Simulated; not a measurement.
# Pt2, PBE: a self-consistent calculation at fixed positions

Program: an electronic-structure code (development build), plane waves with its own PAW datasets. The system is an isolated atom, molecule or cluster in a periodic box.

## Input

Lengths are in Å, energies in eV and positions fractional. Keys for the starting density, mixing and convergence are left out.

```yaml
crystal:
  lattice:
    - [7.430646, 0.0, 0.0]
    - [0.0, 9.80171, 0.0]
    - [0.0, 0.0, 11.103836]
  atoms:
    - { symbol: Pt, position: [0.992531, 0.037676, 0.733649] }
    - { symbol: Pt, position: [0.114591, 0.716544, 0.592954] }
kpoints:
  mp_grid: { grid: [1, 1, 1], shift: [0.0, 0.0, 0.0] }
magnetization:
  spin_polarized: false
scf:
  occupations: { method: fermi_dirac }
  lower_state_search: "off"
hamiltonian:
  pseudopotentials: { kind: paw }
  xc: pbe
basis:
  ecutwfc: 420
```

## Result

- Free energy: -25035.8784 eV per cell, -12517.9392 eV per atom (its zero depends on the PAW datasets)
- Energy extrapolated to zero smearing: -25035.5733 eV per cell
- Valence electrons: 36
- k-points at the start of the run: 1
- Spin: not polarised

Electrons near each atom are the smooth valence density's integral over a sphere (radii in Å: Pt 1.40). The spheres may overlap, only waves up to 11 Å⁻¹ are summed, and the values aren't ionic charges.

| Atom | Electrons |
|---|---|
| Pt 1 | 16.44 |
| Pt 2 | 16.44 |

Long-wave Fourier components of the smooth valence density, as its integral over the cell times exp(-iG·r), in electrons:

| h k l | d, Å | Re | Im |
|---|---|---|---|
| 0 0 1 | 11.104 | -16.2 | 26.7 |
| 0 1 0 | 9.802 | 13.1 | 12.8 |
| 1 0 0 | 7.431 | 28.7 | -10.0 |
| 0 1 1 | 7.348 | -3.97 | 1.03 |
| 0 1 -1 | 7.348 | 6.24 | -26.9 |
| 1 0 1 | 6.176 | -6.50 | 30.8 |
| 1 0 -1 | 6.176 | -16.6 | -13.6 |
| 1 1 0 | 5.921 | 22.9 | 10.7 |
| 1 -1 0 | 5.921 | 2.53 | -5.09 |
| 0 0 2 | 5.552 | -9.02 | -17.3 |
| 1 1 1 | 5.225 | -12.1 | 8.10 |
| 1 1 -1 | 5.225 | -3.21 | -29.3 |
| 1 -1 1 | 5.225 | 9.36 | 14.8 |
| 1 -1 -1 | 5.225 | 7.63 | -0.63 |

This state isn't known to be the ground state.
